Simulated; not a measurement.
# Y4F12, BLYP: a self-consistent calculation at fixed positions

Program: an electronic-structure code (development build), plane waves with its own PAW datasets. The cell is a slab in vacuum. It was generated, and needn't be a real material.

## Input

Lengths are in Å, energies in eV and positions fractional. Keys for the starting density, mixing and convergence are left out.

```yaml
crystal:
  lattice:
    - [4.438439, 0.0, 0.0]
    - [-0.51017, 9.53053, 0.0]
    - [0.0, 0.0, 21.41937346]
  atoms:
    - { symbol: "Y", position: [0.052365, 0.975996, 0.5196552] }
    - { symbol: "Y", position: [0.54135, 0.586974, 0.48088625] }
    - { symbol: "Y", position: [0.405936, 0.189718, 0.40539838] }
    - { symbol: "Y", position: [0.987702, 0.390997, 0.56690085] }
    - { symbol: F, position: [0.346696, 0.80448, 0.52898952] }
    - { symbol: F, position: [0.874266, 0.81386, 0.46809662] }
    - { symbol: F, position: [0.136102, 0.207735, 0.48885568] }
    - { symbol: F, position: [0.634831, 0.373222, 0.49247102] }
    - { symbol: F, position: [0.631598, 0.530623, 0.57780669] }
    - { symbol: F, position: [0.169403, 0.013034, 0.41049435] }
    - { symbol: F, position: [0.936766, 0.139176, 0.59892231] }
    - { symbol: F, position: [0.328359, 0.420211, 0.39918767] }
    - { symbol: F, position: [0.579057, 0.069547, 0.49293168] }
    - { symbol: F, position: [0.08454, 0.51675, 0.49804784] }
    - { symbol: F, position: [0.907017, 0.827077, 0.603163] }
    - { symbol: F, position: [0.392385, 0.751752, 0.39683701] }
kpoints:
  mp_grid: { grid: [4, 2, 1], shift: [0.0, 0.5, 0.0] }
magnetization:
  spin_polarized: false
scf:
  occupations: { method: fermi_dirac }
  lower_state_search: "off"
hamiltonian:
  pseudopotentials: { kind: paw }
  xc: blyp
efield:
  axis: 3
  dipole_correction: true
basis:
  ecutwfc: 420
```

## Result

- Free energy: -25196.3845 eV per cell, -1574.7740 eV per atom (its zero depends on the PAW datasets)
- Energy extrapolated to zero smearing: -25196.3321 eV per cell
- Valence electrons: 128
- k-points at the start of the run: 4
- Spin: not polarised

Electrons near each atom are the smooth valence density's integral over a sphere (radii in Å: Y 1.40, F 0.96). The spheres may overlap, only waves up to 11 Å⁻¹ are summed, and the values aren't ionic charges.

| Atom | Electrons |
|---|---|
| Y 1 | 8.94 |
| Y 2 | 8.81 |
| Y 3 | 9.03 |
| Y 4 | 8.98 |
| F 5 | 6.70 |
| F 6 | 6.73 |
| F 7 | 6.75 |
| F 8 | 6.78 |
| F 9 | 6.74 |
| F 10 | 6.74 |
| F 11 | 6.65 |
| F 12 | 6.68 |
| F 13 | 6.71 |
| F 14 | 6.83 |
| F 15 | 6.61 |
| F 16 | 6.59 |

Long-wave Fourier components of the smooth valence density, as its integral over the cell times exp(-iG·r), in electrons:

| h k l | d, Å | Re | Im |
|---|---|---|---|
| 0 0 1 | 21.419 | -116 | -3.41 |
| 0 0 2 | 10.710 | 85.2 | 5.02 |
| 0 1 0 | 9.530 | 1.02 | -3.50 |
| 0 1 1 | 8.707 | -2.31 | 1.56 |
| 0 1 -1 | 8.707 | 1.66 | 4.40 |
| 0 0 3 | 7.140 | -46.8 | -4.08 |
| 0 1 2 | 7.120 | 1.75 | 1.45 |
| 0 1 -2 | 7.120 | -4.43 | -4.65 |
| 0 1 3 | 5.714 | 0.06 | -4.84 |
| 0 1 -3 | 5.714 | 5.90 | 4.55 |
| 0 0 4 | 5.355 | 14.3 | 1.30 |
| 0 2 0 | 4.765 | 6.00 | 4.67 |
| 0 1 4 | 4.668 | -1.79 | 7.31 |
| 0 1 -4 | 4.668 | -5.32 | -4.04 |

This state isn't known to be the ground state.
